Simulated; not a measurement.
# ClCd, a composed functional: a self-consistent calculation at fixed positions

Program: an electronic-structure code (development build), plane waves with its own PAW datasets. The system is an isolated atom, molecule or cluster in a periodic box.

## Input

Lengths are in Å, energies in eV and positions fractional. Keys for the starting density, mixing and convergence are left out.

```yaml
crystal:
  lattice:
    - [11.774996, 0.0, 0.0]
    - [0.0, 12.585591, 0.0]
    - [0.0, 0.0, 11.730373]
  atoms:
    - { symbol: Cl, position: [0.445186, 0.336999, 0.949601] }
    - { symbol: Cd, position: [0.464979, 0.245737, 0.121855] }
kpoints:
  mp_grid: { grid: [1, 1, 1], shift: [0.0, 0.0, 0.0] }
magnetization:
  spin_polarized: false
scf:
  occupations: { method: gaussian, width: 0.017 }
  lower_state_search: "off"
hamiltonian:
  pseudopotentials: { kind: paw }
  xc: { exchange: { pbe: 0.48, b88: 0.52 }, correlation: pbe }
basis:
  ecutwfc: 420
```

## Result

- Free energy: -9345.3569 eV per cell, -4672.6784 eV per atom (its zero depends on the PAW datasets)
- Energy extrapolated to zero smearing: -9345.3521 eV per cell
- Valence electrons: 27
- k-points at the start of the run: 1
- Spin: not polarised

Electrons near each atom are the smooth valence density's integral over a sphere (radii in Å: Cl 1.28, Cd 1.40). The spheres may overlap, only waves up to 11 Å⁻¹ are summed, and the values aren't ionic charges.

| Atom | Electrons |
|---|---|
| Cl 1 | 6.17 |
| Cd 2 | 18.61 |

Long-wave Fourier components of the smooth valence density, as its integral over the cell times exp(-iG·r), in electrons:

| h k l | d, Å | Re | Im |
|---|---|---|---|
| 0 1 0 | 12.586 | -3.11 | -25.2 |
| 1 0 0 | 11.775 | -25.2 | -6.52 |
| 0 0 1 | 11.730 | 20.4 | -11.1 |
| 1 1 0 | 8.598 | -3.23 | 24.6 |
| 1 -1 0 | 8.598 | 8.74 | -22.5 |
| 0 1 1 | 8.581 | -14.1 | -20.3 |
| 0 1 -1 | 8.581 | 8.18 | -17.4 |
| 1 0 1 | 8.310 | -21.1 | 5.59 |
| 1 0 -1 | 8.310 | -16.9 | -15.7 |
| 1 1 1 | 6.935 | 8.29 | 22.0 |
| 1 1 -1 | 6.935 | -12.2 | 15.1 |
| 1 -1 1 | 6.935 | -3.88 | -17.5 |
| 1 -1 -1 | 6.935 | 18.3 | -15.7 |
| 0 2 0 | 6.293 | -20.6 | 4.48 |

This state isn't known to be the ground state.
